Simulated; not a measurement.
# K2NiO2, r2SCAN: a self-consistent calculation at fixed positions

Program: an electronic-structure code (development build), plane waves with its own PAW datasets. The cell is strained, with displaced atoms. It was generated, and needn't be a real material.

## Input

Lengths are in Å, energies in eV and positions fractional. Keys for the starting density, mixing and convergence are left out.

```yaml
crystal:
  lattice:
    - [-0.034211, 3.965382, -0.018969]
    - [4.00291, -0.034211, 0.014019]
    - [1.961583, 1.996389, -6.511594]
  atoms:
    - { symbol: K, position: [0.666528, 0.662423, 0.687166] }
    - { symbol: K, position: [0.347577, 0.344654, 0.318166] }
    - { symbol: Ni, position: [0.982842, 0.007248, 0.008113] }
    - { symbol: O, position: [0.861149, 0.862958, 0.260279] }
    - { symbol: O, position: [0.130148, 0.121451, 0.738571] }
kpoints:
  mp_grid: { grid: [5, 5, 3], shift: [0.5, 0.5, 0.0] }
magnetization:
  spin_polarized: false
scf:
  occupations: { method: fermi_dirac }
  lower_state_search: "off"
hamiltonian:
  pseudopotentials: { kind: paw }
  xc: r2scan
basis:
  ecutwfc: 500
```

## Result

- Free energy: -10067.7587 eV per cell, -2013.5517 eV per atom (its zero depends on the PAW datasets)
- Energy extrapolated to zero smearing: -10067.6311 eV per cell
- Valence electrons: 48
- k-points at the start of the run: 38
- Spin: not polarised

Electrons near each atom are the smooth valence density's integral over a sphere (radii in Å: K 1.40, Ni 1.38, O 0.95). The spheres may overlap, only waves up to 11 Å⁻¹ are summed, and the values aren't ionic charges.

| Atom | Electrons |
|---|---|
| K 1 | 7.85 |
| K 2 | 7.85 |
| Ni 3 | 18.63 |
| O 4 | 5.69 |
| O 5 | 5.60 |

Long-wave Fourier components of the smooth valence density, as its integral over the cell times exp(-iG·r), in electrons:

| h k l | d, Å | Re | Im |
|---|---|---|---|
| 0 0 1 | 6.509 | 9.85 | -0.72 |
| 0 1 0 | 3.833 | 15.4 | -0.20 |
| 0 1 1 | 3.818 | 15.0 | -0.80 |
| 1 0 1 | 3.803 | 15.3 | 1.49 |
| 1 0 0 | 3.783 | 15.0 | 2.06 |
| 0 0 2 | 3.254 | -2.90 | -1.28 |
| 0 1 -1 | 2.952 | 16.3 | -0.30 |
| 1 0 2 | 2.941 | 16.3 | -0.91 |
| 0 1 2 | 2.932 | 16.0 | -2.91 |
| 1 0 -1 | 2.913 | 15.9 | 1.68 |
| 1 -1 0 | 2.841 | 31.2 | 1.60 |
| 1 1 1 | 2.793 | 30.9 | 0.05 |
| 1 -1 1 | 2.615 | 8.59 | 1.42 |
| 1 -1 -1 | 2.593 | 7.77 | 2.58 |

This state isn't known to be the ground state.
